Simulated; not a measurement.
# Mg4Sb4Eu2, a composed functional: a self-consistent calculation at fixed positions

Program: an electronic-structure code (development build), plane waves with its own PAW datasets. The cell is a slab in vacuum. It was generated, and needn't be a real material.

## Input

Lengths are in Å, energies in eV and positions fractional. Keys for the starting density, mixing and convergence are left out.

```yaml
crystal:
  lattice:
    - [4.742071, 0.0, 0.0]
    - [-2.348059, -4.076162, 0.0]
    - [0.0, 0.0, 31.62143975]
  atoms:
    - { symbol: Mg, position: [0.367073, 0.687977, 0.34192776] }
    - { symbol: Mg, position: [0.32481, 0.67424, 0.58576638] }
    - { symbol: Mg, position: [0.633436, 0.354503, 0.26880497] }
    - { symbol: Mg, position: [0.668699, 0.257549, 0.5283377] }
    - { symbol: Sb, position: [0.649414, 0.312247, 0.37230895] }
    - { symbol: Sb, position: [0.600059, 0.295067, 0.61247898] }
    - { symbol: Sb, position: [0.282109, 0.657112, 0.48788698] }
    - { symbol: Sb, position: [0.343101, 0.636373, 0.73119504] }
    - { symbol: Eu, position: [0.894938, 0.90753, 0.42746345] }
    - { symbol: Eu, position: [0.985956, 0.917574, 0.67303534] }
kpoints:
  mp_grid: { grid: [5, 5, 1], shift: [0.0, 0.0, 0.0] }
magnetization:
  spin_polarized: false
scf:
  occupations: { method: fermi_dirac }
  lower_state_search: "off"
hamiltonian:
  pseudopotentials: { kind: paw }
  xc: { exchange: { pbe: 0.25, rpw86: 0.75 }, correlation: lyp }
efield:
  axis: 3
  dipole_correction: true
basis:
  ecutwfc: 420
```

## Result

- Free energy: -51404.5723 eV per cell, -5140.4572 eV per atom (its zero depends on the PAW datasets)
- Energy extrapolated to zero smearing: -51404.1540 eV per cell
- Valence electrons: 134
- k-points at the start of the run: 13
- Spin: not polarised

Electrons near each atom are the smooth valence density's integral over a sphere (radii in Å: Mg 1.40, Sb 1.40, Eu 1.40). The spheres may overlap, only waves up to 11 Å⁻¹ are summed, and the values aren't ionic charges.

| Atom | Electrons |
|---|---|
| Mg 1 | 8.86 |
| Mg 2 | 8.94 |
| Mg 3 | 8.72 |
| Mg 4 | 8.95 |
| Sb 5 | 13.32 |
| Sb 6 | 13.37 |
| Sb 7 | 13.27 |
| Sb 8 | 13.00 |
| Eu 9 | 14.74 |
| Eu 10 | 14.70 |

Long-wave Fourier components of the smooth valence density, as its integral over the cell times exp(-iG·r), in electrons:

| h k l | d, Å | Re | Im |
|---|---|---|---|
| 0 0 1 | 31.621 | -86.2 | 8.81 |
| 0 0 2 | 15.811 | 3.12 | -2.31 |
| 0 0 3 | 10.540 | 26.6 | -9.74 |
| 0 0 4 | 7.905 | -6.72 | 9.37 |
| 0 0 5 | 6.324 | -3.85 | 1.20 |
| 0 0 6 | 5.270 | -4.64 | -5.60 |
| 0 0 7 | 4.517 | -0.16 | -1.45 |
| 1 0 0 | 4.109 | -20.8 | 3.72 |
| 1 -1 0 | 4.089 | -13.8 | -3.95 |
| 0 1 0 | 4.076 | -12.2 | 9.43 |
| 1 0 1 | 4.075 | 27.0 | 2.11 |
| 1 0 -1 | 4.075 | -5.31 | -11.2 |
| 1 -1 1 | 4.055 | 2.62 | 6.94 |
| 1 -1 -1 | 4.055 | 21.4 | -1.85 |

This state isn't known to be the ground state.
